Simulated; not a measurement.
# PCe3In, a composed functional: a self-consistent calculation at fixed positions

Program: an electronic-structure code (development build), plane waves with its own PAW datasets. The cell is a known structure type with other elements put in, at an estimated volume. It was generated, and needn't be a real material.

## Input

Lengths are in Å, energies in eV and positions fractional. Keys for the starting density, mixing and convergence are left out.

```yaml
crystal:
  lattice:
    - [5.280679, 0.0, 0.0]
    - [0.0, 5.280679, 0.0]
    - [0.0, 0.0, 5.280679]
  atoms:
    - { symbol: P, position: [0.5, 0.5, 0.5] }
    - { symbol: Ce, position: [0.5, 0.5, 0.0] }
    - { symbol: Ce, position: [0.0, 0.5, 0.5] }
    - { symbol: Ce, position: [0.5, 0.0, 0.5] }
    - { symbol: In, position: [0.0, 0.0, 0.0] }
kpoints:
  mp_grid: { grid: [4, 4, 4], shift: [0.5, 0.5, 0.5] }
magnetization:
  spin_polarized: false
scf:
  occupations: { method: fermi_dirac }
  lower_state_search: standard
hamiltonian:
  pseudopotentials: { kind: paw }
  xc: { exchange: r2scan, correlation: pbesol }
basis:
  ecutwfc: 500
```

## Result

- Free energy: -26185.4095 eV per cell, -5237.0819 eV per atom (its zero depends on the PAW datasets)
- Energy extrapolated to zero smearing: -26185.2017 eV per cell
- Valence electrons: 54
- k-points at the start of the run: 4
- Spin: not polarised

Electrons near each atom are the smooth valence density's integral over a sphere (radii in Å: P 1.39, Ce 1.40, In 1.40). The spheres may overlap, only waves up to 11 Å⁻¹ are summed, and the values aren't ionic charges.

| Atom | Electrons |
|---|---|
| P 1 | 5.25 |
| Ce 2 | 9.37 |
| Ce 3 | 9.37 |
| Ce 4 | 9.37 |
| In 5 | 11.37 |

Long-wave Fourier components of the smooth valence density, as its integral over the cell times exp(-iG·r), in electrons:

| h k l | d, Å | Re | Im |
|---|---|---|---|
| 0 0 1 | 5.281 | -1.51 | 0.00 |
| 0 1 0 | 5.281 | -1.51 | 0.00 |
| 1 0 0 | 5.281 | -1.51 | 0.00 |
| 0 1 1 | 3.734 | 5.66 | 0.00 |
| 0 1 -1 | 3.734 | 5.66 | 0.00 |
| 1 0 1 | 3.734 | 5.66 | 0.00 |
| 1 0 -1 | 3.734 | 5.66 | 0.00 |
| 1 1 0 | 3.734 | 5.66 | 0.00 |
| 1 -1 0 | 3.734 | 5.66 | 0.00 |
| 1 1 1 | 3.049 | 19.6 | 0.00 |
| 1 1 -1 | 3.049 | 19.6 | 0.00 |
| 1 -1 1 | 3.049 | 19.6 | 0.00 |
| 1 -1 -1 | 3.049 | 19.6 | 0.00 |
| 0 0 2 | 2.640 | 18.5 | 0.00 |

This state isn't known to be the ground state.
